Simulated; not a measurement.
# BaIrO3, r2SCAN: a self-consistent calculation at fixed positions

Program: an electronic-structure code (development build), plane waves with its own PAW datasets. The cell is a slab in vacuum. It was generated, and needn't be a real material.

## Input

Lengths are in Å, energies in eV and positions fractional. Keys for the starting density, mixing and convergence are left out.

```yaml
crystal:
  lattice:
    - [4.017043, 0.0, 0.0]
    - [-0.081246, 3.927083, 0.0]
    - [0.0, 0.0, 19.16974654]
  atoms:
    - { symbol: Ba, position: [0.516681, 0.560249, 0.55659299] }
    - { symbol: Ir, position: [0.004214, 0.988218, 0.44342911] }
    - { symbol: O, position: [0.018698, 0.538606, 0.45025143] }
    - { symbol: O, position: [0.500311, 0.998991, 0.44340701] }
    - { symbol: O, position: [0.003719, 0.963428, 0.55234838] }
kpoints:
  mp_grid: { grid: [5, 5, 1], shift: [0.5, 0.5, 0.0] }
magnetization:
  spin_polarized: false
scf:
  occupations: { method: fermi_dirac, width: 0.0862 }
  lower_state_search: "off"
hamiltonian:
  pseudopotentials: { kind: paw }
  xc: r2scan
efield:
  axis: 3
  dipole_correction: true
basis:
  ecutwfc: 500
```

## Result

- Free energy: -19616.6376 eV per cell, -3923.3275 eV per atom (its zero depends on the PAW datasets)
- Energy extrapolated to zero smearing: -19616.5789 eV per cell
- Valence electrons: 45
- k-points at the start of the run: 13
- Spin: not polarised

Electrons near each atom are the smooth valence density's integral over a sphere (radii in Å: Ba 1.40, Ir 1.40, O 0.95). The spheres may overlap, only waves up to 11 Å⁻¹ are summed, and the values aren't ionic charges.

| Atom | Electrons |
|---|---|
| Ba 1 | 7.39 |
| Ir 2 | 16.33 |
| O 3 | 5.79 |
| O 4 | 5.67 |
| O 5 | 5.61 |

Long-wave Fourier components of the smooth valence density, as its integral over the cell times exp(-iG·r), in electrons:

| h k l | d, Å | Re | Im |
|---|---|---|---|
| 0 0 1 | 19.170 | -41.7 | -4.51 |
| 0 0 2 | 9.585 | 32.7 | 8.39 |
| 0 0 3 | 6.390 | -20.2 | -11.0 |
| 0 0 4 | 4.792 | 6.83 | 12.1 |
| 1 0 0 | 4.016 | 12.1 | -0.49 |
| 1 0 1 | 3.931 | -11.8 | -3.44 |
| 1 0 -1 | 3.931 | -11.0 | 4.38 |
| 0 1 0 | 3.927 | 12.4 | 5.17 |
| 0 1 1 | 3.847 | -11.9 | -9.07 |
| 0 1 -1 | 3.847 | -11.2 | -0.55 |
| 0 0 5 | 3.834 | 4.93 | -11.4 |
| 1 0 2 | 3.704 | 10.2 | 6.56 |
| 1 0 -2 | 3.704 | 8.63 | -7.39 |
| 0 1 2 | 3.634 | 9.63 | 11.4 |

This state isn't known to be the ground state.
